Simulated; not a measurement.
# Pb2Ga4O8F, PBE: a self-consistent calculation at fixed positions

Program: an electronic-structure code (development build), plane waves with its own PAW datasets. The cell is a crystal's, with a point defect. It was generated, and needn't be a real material.

## Input

Lengths are in Å, energies in eV and positions fractional. Keys for the starting density, mixing and convergence are left out.

```yaml
crystal:
  lattice:
    - [2.855352, 0.017987, 4.667507]
    - [0.120489, 8.459791, -0.041615]
    - [-2.453513, -0.057707, 4.620666]
  atoms:
    - { symbol: Pb, position: [0.036, 0.254047, 0.990154] }
    - { symbol: Pb, position: [0.985815, 0.751758, 0.99656] }
    - { symbol: Ga, position: [0.351169, 0.035409, 0.343686] }
    - { symbol: Ga, position: [0.639513, 0.930229, 0.76414] }
    - { symbol: Ga, position: [0.704377, 0.544398, 0.690628] }
    - { symbol: Ga, position: [0.335999, 0.445467, 0.354621] }
    - { symbol: O, position: [0.340984, 0.049395, 0.031773] }
    - { symbol: O, position: [0.367033, 0.460187, 0.013446] }
    - { symbol: O, position: [0.987365, 0.006797, 0.678057] }
    - { symbol: O, position: [0.043959, 0.513077, 0.624546] }
    - { symbol: O, position: [0.631625, 0.851991, 0.328348] }
    - { symbol: O, position: [0.632543, 0.559243, 0.336824] }
    - { symbol: O, position: [0.682763, 0.758143, 0.851606] }
    - { symbol: O, position: [0.400859, 0.262662, 0.482192] }
    - { symbol: F, position: [0.73831, 0.239817, 0.661885] }
kpoints:
  mp_grid: { grid: [4, 2, 4], shift: [0.5, 0.0, 0.5] }
magnetization:
  spin_polarized: false
scf:
  occupations: { method: fermi_dirac }
  lower_state_search: "off"
hamiltonian:
  pseudopotentials: { kind: paw }
  xc: pbe
basis:
  ecutwfc: 420
```

## Result

- Free energy: -44287.4456 eV per cell, -2952.4964 eV per atom (its zero depends on the PAW datasets)
- Energy extrapolated to zero smearing: -44287.3387 eV per cell
- Valence electrons: 135
- k-points at the start of the run: 16
- Spin: not polarised

Electrons near each atom are the smooth valence density's integral over a sphere (radii in Å: Pb 1.40, Ga 1.40, O 0.95, F 0.96). The spheres may overlap, only waves up to 11 Å⁻¹ are summed, and the values aren't ionic charges.

| Atom | Electrons |
|---|---|
| Pb 1 | 11.75 |
| Pb 2 | 12.14 |
| Ga 3 | 13.05 |
| Ga 4 | 13.87 |
| Ga 5 | 12.95 |
| Ga 6 | 14.70 |
| O 7 | 5.85 |
| O 8 | 5.75 |
| O 9 | 5.68 |
| O 10 | 5.98 |
| O 11 | 5.60 |
| O 12 | 5.62 |
| O 13 | 5.95 |
| O 14 | 5.65 |
| F 15 | 6.59 |

Long-wave Fourier components of the smooth valence density, as its integral over the cell times exp(-iG·r), in electrons:

| h k l | d, Å | Re | Im |
|---|---|---|---|
| 0 1 0 | 8.457 | -2.30 | -1.29 |
| 1 0 0 | 4.710 | -11.8 | 5.81 |
| 1 0 1 | 4.642 | -13.5 | 12.0 |
| 0 0 1 | 4.503 | -1.43 | 11.0 |
| 0 2 0 | 4.228 | 18.3 | 5.49 |
| 1 1 0 | 4.151 | -24.0 | -0.87 |
| 1 -1 1 | 4.087 | -4.44 | 0.15 |
| 1 -1 0 | 4.079 | 19.9 | -1.07 |
| 1 1 1 | 4.052 | -0.32 | 0.74 |
| 0 1 -1 | 4.024 | 13.2 | 6.44 |
| 0 1 1 | 3.927 | 1.32 | 10.1 |
| 1 2 0 | 3.179 | -21.0 | -18.5 |
| 1 -2 1 | 3.142 | -32.7 | 8.27 |
| 0 2 -1 | 3.129 | -21.5 | 4.96 |

This state isn't known to be the ground state.
